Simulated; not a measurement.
# NbLa, a composed functional: a self-consistent calculation at fixed positions

Program: an electronic-structure code (development build), plane waves with its own PAW datasets. The cell is a known structure type with other elements put in, then strained and with its atoms displaced. It was generated, and needn't be a real material.

## Input

Lengths are in Å, energies in eV and positions fractional. Keys for the starting density, mixing and convergence are left out.

```yaml
crystal:
  lattice:
    - [3.671291, 0.086417, 0.045419]
    - [0.086417, 3.717074, -0.07246]
    - [0.045419, -0.07246, 3.691596]
  atoms:
    - { symbol: Nb, position: [0.986183, 0.043547, 0.030681] }
    - { symbol: La, position: [0.446687, 0.510638, 0.47763] }
kpoints:
  mp_grid: { grid: [5, 5, 5], shift: [0.0, 0.5, 0.5] }
magnetization:
  spin_polarized: false
scf:
  occupations: { method: fermi_dirac }
  lower_state_search: "off"
hamiltonian:
  pseudopotentials: { kind: paw }
  xc:
    exchange: { pbe: { weight: 1.0, kappa: 1.027, mu: 0.2667 } }
    correlation: pbe
basis:
  ecutwfc: 420
```

## Result

- Free energy: -10887.5496 eV per cell, -5443.7748 eV per atom (its zero depends on the PAW datasets)
- Energy extrapolated to zero smearing: -10887.4889 eV per cell
- Valence electrons: 24
- k-points at the start of the run: 63
- Spin: not polarised

Electrons near each atom are the smooth valence density's integral over a sphere (radii in Å: Nb 1.40, La 1.40). The spheres may overlap, only waves up to 11 Å⁻¹ are summed, and the values aren't ionic charges.

| Atom | Electrons |
|---|---|
| Nb 1 | 11.28 |
| La 2 | 8.49 |

Long-wave Fourier components of the smooth valence density, as its integral over the cell times exp(-iG·r), in electrons:

| h k l | d, Å | Re | Im |
|---|---|---|---|
| 0 1 0 | 3.712 | 2.50 | -1.88 |
| 0 0 1 | 3.689 | 2.70 | -2.36 |
| 1 0 0 | 3.667 | 3.07 | -1.07 |
| 1 1 0 | 2.673 | 8.87 | -0.26 |
| 0 1 -1 | 2.670 | 8.97 | -1.13 |
| 1 0 1 | 2.635 | 8.50 | 0.80 |
| 1 0 -1 | 2.567 | 8.21 | 2.11 |
| 0 1 1 | 2.566 | 7.85 | -2.28 |
| 1 -1 0 | 2.549 | 7.78 | 3.06 |
| 1 1 -1 | 2.175 | 2.44 | -0.21 |
| 1 1 1 | 2.154 | 2.25 | -2.32 |
| 1 -1 1 | 2.143 | 2.60 | -0.23 |
| 1 -1 -1 | 2.054 | 1.79 | 1.65 |
| 0 2 0 | 1.856 | 3.70 | -1.79 |

This state isn't known to be the ground state.
